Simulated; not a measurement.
# Na2Sc2O4, PBE: a self-consistent calculation at fixed positions

Program: an electronic-structure code (development build), plane waves with its own PAW datasets. The cell is strained, with displaced atoms. It was generated, and needn't be a real material.

## Input

Lengths are in Å, energies in eV and positions fractional. Keys for the starting density, mixing and convergence are left out.

```yaml
crystal:
  lattice:
    - [4.624219, 2.704784, 0.031362]
    - [-1.591581, 2.791689, 0.01311]
    - [1.557039, 0.936555, 5.397551]
  atoms:
    - { symbol: Na, position: [0.960195, 0.524933, 0.513733] }
    - { symbol: Na, position: [0.495844, 0.035506, 0.510195] }
    - { symbol: Sc, position: [0.982461, 0.968829, 0.016918] }
    - { symbol: Sc, position: [0.548477, 0.4744, 0.95968] }
    - { symbol: O, position: [0.227209, 0.536961, 0.814316] }
    - { symbol: O, position: [0.727738, 0.978358, 0.798905] }
    - { symbol: O, position: [0.223235, 0.999419, 0.20418] }
    - { symbol: O, position: [0.782698, 0.490241, 0.203416] }
kpoints:
  mp_grid: { grid: [4, 6, 4], shift: [0.5, 0.5, 0.5] }
magnetization:
  spin_polarized: false
scf:
  occupations: { method: fermi_dirac }
  lower_state_search: "off"
hamiltonian:
  pseudopotentials: { kind: paw }
  xc: pbe
basis:
  ecutwfc: 420
```

## Result

- Free energy: -9525.0937 eV per cell, -1190.6367 eV per atom (its zero depends on the PAW datasets)
- Energy extrapolated to zero smearing: -9525.0937 eV per cell
- Valence electrons: 64
- k-points at the start of the run: 48
- Spin: not polarised

Electrons near each atom are the smooth valence density's integral over a sphere (radii in Å: Na 1.40, Sc 1.40, O 0.95). The spheres may overlap, only waves up to 11 Å⁻¹ are summed, and the values aren't ionic charges.

| Atom | Electrons |
|---|---|
| Na 1 | 8.54 |
| Na 2 | 8.43 |
| Sc 3 | 10.57 |
| Sc 4 | 10.25 |
| O 5 | 5.71 |
| O 6 | 5.84 |
| O 7 | 5.67 |
| O 8 | 5.77 |

Long-wave Fourier components of the smooth valence density, as the integral over the cell of the density times exp(-iG·r), in electrons:

| h k l | d, Å | Re | Im |
|---|---|---|---|
| 0 0 1 | 5.387 | 8.73 | 2.13 |
| 1 0 0 | 5.067 | 2.26 | 5.05 |
| 1 0 1 | 4.489 | 0.58 | -3.51 |
| 0 1 0 | 3.213 | -0.01 | 1.29 |
| 1 0 -1 | 3.208 | 1.98 | 4.68 |
| 1 0 2 | 2.781 | -0.51 | -1.93 |
| 0 1 1 | 2.769 | -1.53 | -0.83 |
| 0 1 -1 | 2.750 | 1.20 | 3.12 |
| 1 1 0 | 2.723 | -2.02 | 1.53 |
| 1 -1 0 | 2.704 | -3.14 | -7.25 |
| 0 0 2 | 2.693 | 9.81 | 0.57 |
| 2 0 1 | 2.647 | -3.77 | -4.60 |
| 1 1 1 | 2.630 | 7.85 | -0.21 |
| 1 -1 1 | 2.596 | 7.18 | 0.32 |

This state isn't known to be the ground state.
